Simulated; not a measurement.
# Ca3Hf, PBE: a self-consistent calculation at fixed positions

Program: an electronic-structure code (development build), plane waves with its own PAW datasets. The cell is a known structure type with other elements put in, then strained and with its atoms displaced. It was generated, and needn't be a real material.

## Input

Lengths are in Å, energies in eV and positions fractional. Keys for the starting density, mixing and convergence are left out.

```yaml
crystal:
  lattice:
    - [4.552789, -0.086406, -0.04371]
    - [-0.086406, 4.475873, 0.063408]
    - [-0.04371, 0.063408, 4.603251]
  atoms:
    - { symbol: Ca, position: [0.002168, 0.505298, 0.517005] }
    - { symbol: Ca, position: [0.469992, 0.004216, 0.468745] }
    - { symbol: Ca, position: [0.470455, 0.521665, 0.965819] }
    - { symbol: Hf, position: [0.963309, 0.97529, 0.998531] }
kpoints:
  mp_grid: { grid: [4, 4, 4], shift: [0.5, 0.0, 0.5] }
magnetization:
  spin_polarized: false
scf:
  occupations: { method: fermi_dirac }
  lower_state_search: "off"
hamiltonian:
  pseudopotentials: { kind: paw }
  xc: pbe
basis:
  ecutwfc: 420
```

## Result

- Free energy: -21167.9246 eV per cell, -5291.9812 eV per atom (its zero depends on the PAW datasets)
- Energy extrapolated to zero smearing: -21167.8194 eV per cell
- Valence electrons: 56
- k-points at the start of the run: 32
- Spin: not polarised

Electrons near each atom are the smooth valence density's integral over a sphere (radii in Å: Ca 1.40, Hf 1.40). The spheres may overlap, only waves up to 11 Å⁻¹ are summed, and the values aren't ionic charges.

| Atom | Electrons |
|---|---|
| Ca 1 | 8.76 |
| Ca 2 | 8.74 |
| Ca 3 | 8.77 |
| Hf 4 | 24.03 |

Long-wave Fourier components of the smooth valence density, as its integral over the cell times exp(-iG·r), in electrons:

| h k l | d, Å | Re | Im |
|---|---|---|---|
| 0 0 1 | 4.601 | 14.0 | 1.13 |
| 1 0 0 | 4.550 | 13.7 | 2.02 |
| 0 1 0 | 4.472 | 13.7 | 4.38 |
| 1 0 -1 | 3.265 | 11.8 | 3.54 |
| 0 1 1 | 3.252 | 12.0 | 0.71 |
| 1 -1 0 | 3.252 | 12.0 | 1.83 |
| 1 0 1 | 3.206 | 11.7 | 4.87 |
| 0 1 -1 | 3.164 | 12.3 | 6.26 |
| 1 1 0 | 3.131 | 10.7 | 6.28 |
| 1 -1 -1 | 2.698 | 31.2 | 2.34 |
| 1 -1 1 | 2.615 | 29.3 | 5.38 |
| 1 1 1 | 2.596 | 28.6 | 8.26 |
| 1 1 -1 | 2.580 | 29.0 | 5.06 |
| 0 0 2 | 2.301 | 26.3 | 2.85 |

This state isn't known to be the ground state.
